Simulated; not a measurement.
# Cd2Ti2O6, PBE +U: a self-consistent calculation at fixed positions

Program: an electronic-structure code (development build), plane waves with its own PAW datasets. The cell matches entry 1010902 of the Crystallography Open Database, at 1.021 times its volume per atom.

## Input

Lengths are in Å, energies in eV and positions fractional. Keys for the starting density, mixing and convergence are left out.

```yaml
crystal:
  lattice:
    - [3.77565232, 0.0, 0.0]
    - [0.0, 3.77565232, 0.0]
    - [0.0, 0.0, 7.55130463]
  atoms:
    - { symbol: Cd, position: [0.0, 0.0, 0.0] }
    - { symbol: Cd, position: [0.0, 0.0, 0.5] }
    - { symbol: Ti, position: [0.5, 0.5, 0.25], spin: 1.0 }
    - { symbol: Ti, position: [0.5, 0.5, 0.75], spin: 1.0 }
    - { symbol: O, position: [0.0, 0.0, 0.25] }
    - { symbol: O, position: [0.0, 0.0, 0.75] }
    - { symbol: O, position: [0.5, 0.0, 0.0] }
    - { symbol: O, position: [0.5, 0.0, 0.5] }
    - { symbol: O, position: [0.0, 0.5, 0.0] }
    - { symbol: O, position: [0.0, 0.5, 0.5] }
kpoints:
  mp_grid: { grid: [5, 5, 3], shift: [0.5, 0.5, 0.5] }
magnetization:
  spin_polarized: true
scf:
  occupations: { method: gaussian, width: 0.2839 }
hamiltonian:
  pseudopotentials: { kind: paw }
  xc: pbe
  hubbard:
    projectors: all-electron-ortho-atomic
    sites: [{ species: Ti, l: d, u_eff: 5.07 }]
basis:
  ecutwfc: 420
```

## Result

- Free energy: -24893.7697 eV per cell, -2489.3770 eV per atom (its zero depends on the PAW datasets)
- Energy extrapolated to zero smearing: -24893.7140 eV per cell
- Valence electrons: 100
- k-points at the start of the run: 12
- Spin: collinear
- Total spin moment of the cell: about 3.7 μB

Electrons near each atom are the smooth valence density's integral over a sphere (radii in Å: Cd 1.40, Ti 1.40, O 0.95). The spheres may overlap, only waves up to 11 Å⁻¹ are summed, and the values aren't ionic charges. The spin moments are the program's own, from other spheres that don't overlap.

| Atom | Electrons | Spin moment, μB |
|---|---|---|
| Cd 1 | 20.67 | 0.00 |
| Cd 2 | 20.67 | 0.00 |
| Ti 3 | 10.32 | 1.65 |
| Ti 4 | 10.32 | 1.65 |
| O 5 | 5.79 | -0.02 |
| O 6 | 5.79 | -0.02 |
| O 7 | 5.79 | -0.02 |
| O 8 | 5.79 | -0.02 |
| O 9 | 5.79 | -0.02 |
| O 10 | 5.79 | -0.02 |

Long-wave Fourier components of the smooth valence density, as the integral over the cell of the density times exp(-iG·r), in electrons:

| h k l | d, Å | Re | Im |
|---|---|---|---|
| 0 1 0 | 3.776 | 23.5 | 0.00 |
| 1 0 0 | 3.776 | 23.5 | 0.00 |
| 0 0 2 | 3.776 | 23.6 | 0.00 |
| 1 1 0 | 2.670 | 29.3 | 0.00 |
| 1 -1 0 | 2.670 | 29.3 | 0.00 |
| 0 1 2 | 2.670 | 29.4 | 0.00 |
| 0 1 -2 | 2.670 | 29.4 | 0.00 |
| 1 0 2 | 2.670 | 29.4 | 0.00 |
| 1 0 -2 | 2.670 | 29.4 | 0.00 |
| 1 1 2 | 2.180 | -10.8 | 0.00 |
| 1 1 -2 | 2.180 | -10.8 | 0.00 |
| 1 -1 2 | 2.180 | -10.8 | 0.00 |
| 1 -1 -2 | 2.180 | -10.8 | 0.00 |
| 0 2 0 | 1.888 | 43.3 | 0.00 |

This state isn't known to be the ground state.
